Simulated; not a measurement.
# Mn2Se4, PBE: a self-consistent calculation at fixed positions

Program: an electronic-structure code (development build), plane waves with its own PAW datasets. The cell is a known structure type with other elements put in, at an estimated volume. It was generated, and needn't be a real material. It carries a charge of +2 e.

## Input

Lengths are in Å, energies in eV and positions fractional. Keys for the starting density, mixing and convergence are left out.

```yaml
crystal:
  lattice:
    - [3.60003202, 6.23543437, 0.0]
    - [-1.80001601, 3.11771718, 0.0]
    - [0.0, 0.0, 5.80170435]
  atoms:
    - { symbol: Mn, position: [0.0, 0.0, 0.0], spin: 4.5, spin_axis: [-0.27869, -0.08458, 0.95665] }
    - { symbol: Mn, position: [0.5, 0.0, 0.0], spin: 4.5, spin_axis: [0.87826, 0.2031, 0.43291] }
    - { symbol: Se, position: [0.166665, 0.33334, 0.2492] }
    - { symbol: Se, position: [0.666665, 0.33334, 0.2492] }
    - { symbol: Se, position: [0.333335, 0.66666, 0.7508] }
    - { symbol: Se, position: [0.833335, 0.66666, 0.7508] }
kpoints:
  mp_grid: { grid: [3, 6, 3], shift: [0.0, 0.0, 0.0] }
magnetization:
  noncollinear: true
  spin_orbit: false
scf:
  occupations: { method: fermi_dirac }
hamiltonian:
  pseudopotentials: { kind: paw }
  xc: pbe
total_charge: 2
basis:
  ecutwfc: 420
```

## Result

- Free energy: -29694.3253 eV per cell, -4949.0542 eV per atom (its zero depends on the PAW datasets)
- Energy extrapolated to zero smearing: -29694.2692 eV per cell
- Valence electrons: 92
- k-points at the start of the run: 20
- Spin: spinor wavefunctions
- Total spin moment of the cell: about (2.1, 0.4, 4.8) μB

Electrons near each atom are the smooth valence density's integral over a sphere (radii in Å: Mn 1.40, Se 1.40). The spheres may overlap, only waves up to 11 Å⁻¹ are summed, and the values aren't ionic charges. The spin moments are the program's own, under a smooth weight round each atom that overlaps its neighbours', so an atom can show some of a neighbour's spin and they needn't add up to the total.

| Atom | Electrons | Spin moment (x, y, z), μB |
|---|---|---|
| Mn 1 | 14.21 | 1.15, 0.23, 2.69 |
| Mn 2 | 14.21 | 1.17, 0.23, 2.68 |
| Se 3 | 14.63 | -0.07, -0.01, -0.17 |
| Se 4 | 14.63 | -0.07, -0.01, -0.17 |
| Se 5 | 14.63 | -0.07, -0.01, -0.17 |
| Se 6 | 14.63 | -0.07, -0.01, -0.17 |

Long-wave Fourier components of the smooth valence density, as the integral over the cell of the density times exp(-iG·r), in electrons:

| h k l | d, Å | Re | Im |
|---|---|---|---|
| 0 0 1 | 5.802 | 26.8 | 0.00 |
| 2 0 0 | 3.118 | -1.05 | 0.00 |
| 0 1 0 | 3.118 | -1.05 | 0.00 |
| 2 1 0 | 3.118 | -1.05 | 0.00 |
| 0 0 2 | 2.901 | -22.0 | 0.00 |
| 2 0 1 | 2.746 | -16.0 | 0.00 |
| 2 0 -1 | 2.746 | 54.4 | 0.00 |
| 2 1 1 | 2.746 | 54.4 | 0.00 |
| 2 1 -1 | 2.746 | -16.0 | 0.00 |
| 0 1 1 | 2.746 | -16.0 | 0.00 |
| 0 1 -1 | 2.746 | 54.4 | 0.00 |
| 2 0 2 | 2.124 | 31.9 | 0.00 |
| 2 0 -2 | 2.124 | 32.6 | 0.00 |
| 2 1 2 | 2.124 | 32.6 | 0.00 |

This state isn't known to be the ground state.
